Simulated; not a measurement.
# Pt2Li4, r2SCAN: a self-consistent calculation at fixed positions

Program: an electronic-structure code (development build), plane waves with its own PAW datasets. The cell is a known structure type with other elements put in, at an estimated volume, with no exact symmetry. It was generated, and needn't be a real material.

## Input

Lengths are in Å, energies in eV and positions fractional. Keys for the starting density, mixing and convergence are left out.

```yaml
crystal:
  lattice:
    - [2.12613449, 3.76011832, 0.01248899]
    - [-2.187217, 3.8045515, 2.68381588]
    - [2.23174515, -3.81192555, 2.72888581]
  atoms:
    - { symbol: Pt, position: [0.994142, 0.000297, 0.985127] }
    - { symbol: Pt, position: [0.021798, 0.503372, 0.487976] }
    - { symbol: Li, position: [0.310838, 0.345145, 0.011914] }
    - { symbol: Li, position: [0.323142, 0.92728, 0.537122] }
    - { symbol: Li, position: [0.670889, 0.148938, 0.386751] }
    - { symbol: Li, position: [0.613398, 0.627272, 0.872709] }
kpoints:
  mp_grid: { grid: [5, 4, 4], shift: [0.5, 0.0, 0.5] }
magnetization:
  spin_polarized: false
scf:
  occupations: { method: methfessel_paxton, width: 0.1255 }
  lower_state_search: "off"
hamiltonian:
  pseudopotentials: { kind: paw }
  xc: r2scan
basis:
  ecutwfc: 500
```

## Result

- Free energy: -25896.9198 eV per cell, -4316.1533 eV per atom (its zero depends on the PAW datasets)
- Energy extrapolated to zero smearing: -25896.9201 eV per cell
- Valence electrons: 48
- k-points at the start of the run: 40
- Spin: not polarised

Electrons near each atom are the smooth valence density's integral over a sphere (radii in Å: Pt 1.40, Li 1.40). The spheres may overlap, only waves up to 11 Å⁻¹ are summed, and the values aren't ionic charges.

| Atom | Electrons |
|---|---|
| Pt 1 | 16.99 |
| Pt 2 | 16.98 |
| Li 3 | 2.83 |
| Li 4 | 2.79 |
| Li 5 | 2.87 |
| Li 6 | 2.82 |

Long-wave Fourier components of the smooth valence density, as its integral over the cell times exp(-iG·r), in electrons:

| h k l | d, Å | Re | Im |
|---|---|---|---|
| 0 0 1 | 4.440 | -0.10 | 0.77 |
| 0 1 0 | 4.376 | 0.52 | -0.83 |
| 0 1 -1 | 3.797 | 23.6 | -1.41 |
| 1 1 -1 | 3.784 | 20.6 | -2.48 |
| 1 0 0 | 3.726 | 21.4 | -1.93 |
| 1 1 0 | 3.386 | -0.01 | 1.81 |
| 1 0 -1 | 3.366 | -0.43 | 1.98 |
| 0 1 1 | 2.706 | 13.4 | 0.05 |
| 1 1 -2 | 2.549 | -0.16 | 0.56 |
| 1 2 -1 | 2.533 | 1.10 | 4.02 |
| 1 0 1 | 2.522 | 0.17 | 0.77 |
| 1 -1 0 | 2.490 | 0.37 | 1.12 |
| 0 1 -2 | 2.307 | 0.28 | -0.39 |
| 0 2 -1 | 2.280 | -1.15 | -0.12 |

This state isn't known to be the ground state.
